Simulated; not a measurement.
# Si2Se4, r2SCAN: a self-consistent calculation at fixed positions

Program: an electronic-structure code (development build), plane waves with its own PAW datasets. The cell is a known structure type with other elements put in, at an estimated volume. It was generated, and needn't be a real material.

## Input

Lengths are in Å, energies in eV and positions fractional. Keys for the starting density, mixing and convergence are left out.

```yaml
crystal:
  lattice:
    - [0.0, 0.0, 5.894425]
    - [5.091123, -3.005731, 2.947212]
    - [5.091123, 3.005731, -2.947212]
  atoms:
    - { symbol: Si, position: [0.25, 0.0, 0.0] }
    - { symbol: Si, position: [0.75, 0.0, 0.0] }
    - { symbol: Se, position: [0.217, 0.9, 0.334] }
    - { symbol: Se, position: [0.783, 0.1, 0.666] }
    - { symbol: Se, position: [0.283, 0.334, 0.9] }
    - { symbol: Se, position: [0.717, 0.666, 0.1] }
kpoints:
  mp_grid: { grid: [4, 4, 4], shift: [0.0, 0.0, 0.0] }
magnetization:
  spin_polarized: false
scf:
  occupations: { method: fermi_dirac, width: 0.0476 }
  lower_state_search: "off"
hamiltonian:
  pseudopotentials: { kind: paw }
  xc: r2scan
basis:
  ecutwfc: 500
```

## Result

- Free energy: -23193.7131 eV per cell, -3865.6189 eV per atom (its zero depends on the PAW datasets)
- Energy extrapolated to zero smearing: -23193.7131 eV per cell
- Valence electrons: 72
- k-points at the start of the run: 18
- Spin: not polarised

Electrons near each atom are the smooth valence density's integral over a sphere (radii in Å: Si 1.40, Se 1.40). The spheres may overlap, only waves up to 11 Å⁻¹ are summed, and the values aren't ionic charges.

| Atom | Electrons |
|---|---|
| Si 1 | 3.63 |
| Si 2 | 3.63 |
| Se 3 | 15.14 |
| Se 4 | 15.14 |
| Se 5 | 15.14 |
| Se 6 | 15.14 |

Long-wave Fourier components of the smooth valence density, as its integral over the cell times exp(-iG·r), in electrons:

| h k l | d, Å | Re | Im |
|---|---|---|---|
| 0 1 0 | 5.177 | 13.3 | 0.00 |
| 0 0 1 | 5.177 | 13.3 | 0.00 |
| 0 1 1 | 5.091 | 10.5 | 0.00 |
| 1 1 1 | 3.244 | -44.5 | 0.00 |
| 1 -1 -1 | 3.244 | 44.5 | 0.00 |
| 1 2 0 | 3.244 | 44.5 | 0.00 |
| 1 0 -2 | 3.244 | -44.5 | 0.00 |
| 0 1 -1 | 3.006 | -37.6 | 0.00 |
| 0 2 1 | 2.955 | -3.62 | 0.00 |
| 0 1 2 | 2.955 | -3.62 | 0.00 |
| 2 1 -1 | 2.947 | 41.7 | 0.00 |
| 1 0 1 | 2.590 | -10.9 | 0.00 |
| 1 -1 0 | 2.590 | 10.9 | 0.00 |
| 1 2 -1 | 2.590 | 10.9 | 0.00 |

This state isn't known to be the ground state.
